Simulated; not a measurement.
# Co2V4O8, PBE +U: a self-consistent calculation at fixed positions

Program: an electronic-structure code (development build), plane waves with its own PAW datasets. The cell is a known structure type with other elements put in, at an estimated volume. It was generated, and needn't be a real material.

## Input

Lengths are in Å, energies in eV and positions fractional. Keys for the starting density, mixing and convergence are left out.

```yaml
crystal:
  lattice:
    - [0.0, 4.15894695, 4.15894695]
    - [4.15894695, 0.0, 4.15894695]
    - [4.15894695, 4.15894695, 0.0]
  atoms:
    - { symbol: Co, position: [0.0, 0.0, 0.0], spin: 3.0 }
    - { symbol: Co, position: [0.25, 0.25, 0.25], spin: 3.0 }
    - { symbol: V, position: [0.625, 0.625, 0.625], spin: -2.0 }
    - { symbol: V, position: [0.125, 0.625, 0.625], spin: -2.0 }
    - { symbol: V, position: [0.625, 0.625, 0.125], spin: -2.0 }
    - { symbol: V, position: [0.625, 0.125, 0.625], spin: -2.0 }
    - { symbol: O, position: [0.386, 0.386, 0.386] }
    - { symbol: O, position: [0.408, 0.864, 0.864] }
    - { symbol: O, position: [0.386, 0.386, 0.842] }
    - { symbol: O, position: [0.864, 0.408, 0.864] }
    - { symbol: O, position: [0.842, 0.386, 0.386] }
    - { symbol: O, position: [0.864, 0.864, 0.864] }
    - { symbol: O, position: [0.386, 0.842, 0.386] }
    - { symbol: O, position: [0.864, 0.864, 0.408] }
kpoints:
  mp_grid: { grid: [4, 4, 4], shift: [0.0, 0.0, 0.0] }
magnetization:
  spin_polarized: true
scf:
  occupations: { method: methfessel_paxton, width: 0.0138 }
hamiltonian:
  pseudopotentials: { kind: paw }
  xc: pbe
  hubbard:
    projectors: all-electron-ortho-atomic
    sites:
      - { species: Co, l: d, u_eff: 5.84 }
      - { species: V, l: d, u_eff: 6.45 }
basis:
  ecutwfc: 420
```

## Result

- Free energy: -26429.2890 eV per cell, -1887.8064 eV per atom (its zero depends on the PAW datasets)
- Energy extrapolated to zero smearing: -26429.2890 eV per cell
- Valence electrons: 134
- k-points at the start of the run: 36 (the crystal's symmetry wasn't imposed)
- Spin: collinear
- Total spin moment of the cell: about -2.0 μB

Electrons near each atom are the smooth valence density's integral over a sphere (radii in Å: Co 1.39, V 1.40, O 0.95). The spheres may overlap, only waves up to 11 Å⁻¹ are summed, and the values aren't ionic charges. The spin moments are the program's own, from other spheres that don't overlap.

| Atom | Electrons | Spin moment, μB |
|---|---|---|
| Co 1 | 16.73 | 2.48 |
| Co 2 | 16.73 | 2.48 |
| V 3 | 12.93 | -1.54 |
| V 4 | 12.93 | -1.54 |
| V 5 | 12.93 | -1.54 |
| V 6 | 12.93 | -1.54 |
| O 7 | 5.84 | 0.04 |
| O 8 | 5.85 | 0.04 |
| O 9 | 5.85 | 0.04 |
| O 10 | 5.84 | 0.04 |
| O 11 | 5.85 | 0.04 |
| O 12 | 5.84 | 0.04 |
| O 13 | 5.84 | 0.04 |
| O 14 | 5.85 | 0.04 |

Long-wave Fourier components of the smooth valence density, as its integral over the cell times exp(-iG·r), in electrons:

| h k l | d, Å | Re | Im |
|---|---|---|---|
| 0 0 1 | 4.802 | -3.33 | 3.33 |
| 0 1 0 | 4.802 | -3.33 | 3.33 |
| 1 0 0 | 4.802 | -3.33 | 3.33 |
| 1 1 1 | 4.802 | -3.33 | -3.33 |
| 0 1 -1 | 2.941 | 25.4 | 0.00 |
| 1 0 -1 | 2.941 | 25.4 | 0.00 |
| 1 1 2 | 2.941 | 25.4 | 0.00 |
| 1 2 1 | 2.941 | 25.4 | 0.00 |
| 1 -1 0 | 2.941 | 25.4 | 0.00 |
| 2 1 1 | 2.941 | 25.4 | 0.00 |
| 0 1 2 | 2.508 | 20.6 | 20.6 |
| 0 2 1 | 2.508 | 20.6 | 20.6 |
| 1 0 2 | 2.508 | 20.6 | 20.6 |
| 1 2 2 | 2.508 | 20.6 | -20.6 |

This state isn't known to be the ground state.
